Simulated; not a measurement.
# Ga4Na4As7K8, a composed functional: a self-consistent calculation at fixed positions

Program: an electronic-structure code (development build), plane waves with its own PAW datasets. The cell is a crystal's, with a point defect. It was generated, and needn't be a real material.

## Input

Lengths are in Å, energies in eV and positions fractional. Keys for the starting density, mixing and convergence are left out.

```yaml
crystal:
  lattice:
    - [3.362936, 7.157566, 9.879557]
    - [6.90672, 0.077057, -0.11961]
    - [3.596489, 7.44617, -3.589647]
  atoms:
    - { symbol: Ga, position: [0.371516, 0.504651, 0.612803] }
    - { symbol: Ga, position: [0.891901, 0.496034, 0.141304] }
    - { symbol: Ga, position: [0.134743, 0.491429, 0.86077] }
    - { symbol: Ga, position: [0.620166, 0.505007, 0.406834] }
    - { symbol: Na, position: [0.138891, 0.984614, 0.883915] }
    - { symbol: Na, position: [0.617751, 0.032137, 0.371396] }
    - { symbol: Na, position: [0.380143, 0.997971, 0.627283] }
    - { symbol: Na, position: [0.892267, 0.000987, 0.137211] }
    - { symbol: As, position: [0.294248, 0.600027, 0.913214] }
    - { symbol: As, position: [0.794453, 0.62941, 0.399657] }
    - { symbol: As, position: [0.177896, 0.448474, 0.593042] }
    - { symbol: As, position: [0.703457, 0.398106, 0.136121] }
    - { symbol: As, position: [0.481296, 0.795544, 0.343228] }
    - { symbol: As, position: [0.041697, 0.182947, 0.148918] }
    - { symbol: As, position: [0.572023, 0.179336, 0.622986] }
    - { symbol: K, position: [0.427594, 0.395875, 0.225728] }
    - { symbol: K, position: [0.913996, 0.391826, 0.757261] }
    - { symbol: K, position: [0.06224, 0.583461, 0.252092] }
    - { symbol: K, position: [0.583932, 0.605154, 0.769656] }
    - { symbol: K, position: [0.324491, 0.060829, 0.017154] }
    - { symbol: K, position: [0.828125, 0.056165, 0.530241] }
    - { symbol: K, position: [0.169796, 0.922562, 0.484535] }
    - { symbol: K, position: [0.660341, 0.950864, 0.980307] }
kpoints:
  mp_grid: { grid: [2, 3, 3], shift: [0.0, 0.5, 0.5] }
magnetization:
  spin_polarized: false
scf:
  occupations: { method: gaussian, width: 0.0342 }
  lower_state_search: "off"
hamiltonian:
  pseudopotentials: { kind: paw }
  xc:
    exchange: { pbe: { weight: 1.0, kappa: 1.086, mu: 0.1047 } }
    correlation: lyp
basis:
  ecutwfc: 420
```

## Result

- Free energy: -66471.3680 eV per cell, -2890.0595 eV per atom (its zero depends on the PAW datasets)
- Energy extrapolated to zero smearing: -66471.3631 eV per cell
- Valence electrons: 265
- k-points at the start of the run: 10
- Spin: not polarised

Electrons near each atom are the smooth valence density's integral over a sphere (radii in Å: Ga 1.40, Na 1.40, As 1.40, K 1.40). The spheres may overlap, only waves up to 11 Å⁻¹ are summed, and the values aren't ionic charges.

| Atom | Electrons |
|---|---|
| Ga 1 | 11.80 |
| Ga 2 | 11.91 |
| Ga 3 | 11.93 |
| Ga 4 | 12.25 |
| Na 5 | 8.31 |
| Na 6 | 8.44 |
| Na 7 | 8.27 |
| Na 8 | 8.40 |
| As 9 | 14.00 |
| As 10 | 14.00 |
| As 11 | 14.05 |
| As 12 | 14.00 |
| As 13 | 14.12 |
| As 14 | 14.07 |
| As 15 | 14.09 |
| K 16 | 7.84 |
| K 17 | 7.83 |
| K 18 | 7.88 |
| K 19 | 7.82 |
| K 20 | 7.83 |
| K 21 | 7.84 |
| K 22 | 7.85 |
| K 23 | 7.83 |

Long-wave Fourier components of the smooth valence density, as its integral over the cell times exp(-iG·r), in electrons:

| h k l | d, Å | Re | Im |
|---|---|---|---|
| 1 0 0 | 12.033 | -11.6 | -0.15 |
| 0 0 1 | 8.073 | -12.7 | -16.2 |
| 1 0 1 | 7.329 | 80.3 | -20.5 |
| 1 1 1 | 6.297 | -26.9 | -12.1 |
| 1 0 -1 | 6.216 | -9.51 | -2.27 |
| 0 1 0 | 6.193 | -40.0 | -7.64 |
| 0 1 1 | 6.141 | 6.66 | -13.0 |
| 2 0 0 | 6.016 | -5.18 | -18.5 |
| 1 1 0 | 5.934 | 0.43 | -8.97 |
| 2 0 1 | 5.292 | 2.85 | -12.7 |
| 1 -1 0 | 5.160 | -14.5 | 14.9 |
| 2 1 1 | 5.148 | 9.73 | -8.34 |
| 1 -1 -1 | 4.901 | 15.6 | 18.3 |
| 2 1 0 | 4.738 | 4.33 | -12.2 |

This state isn't known to be the ground state.
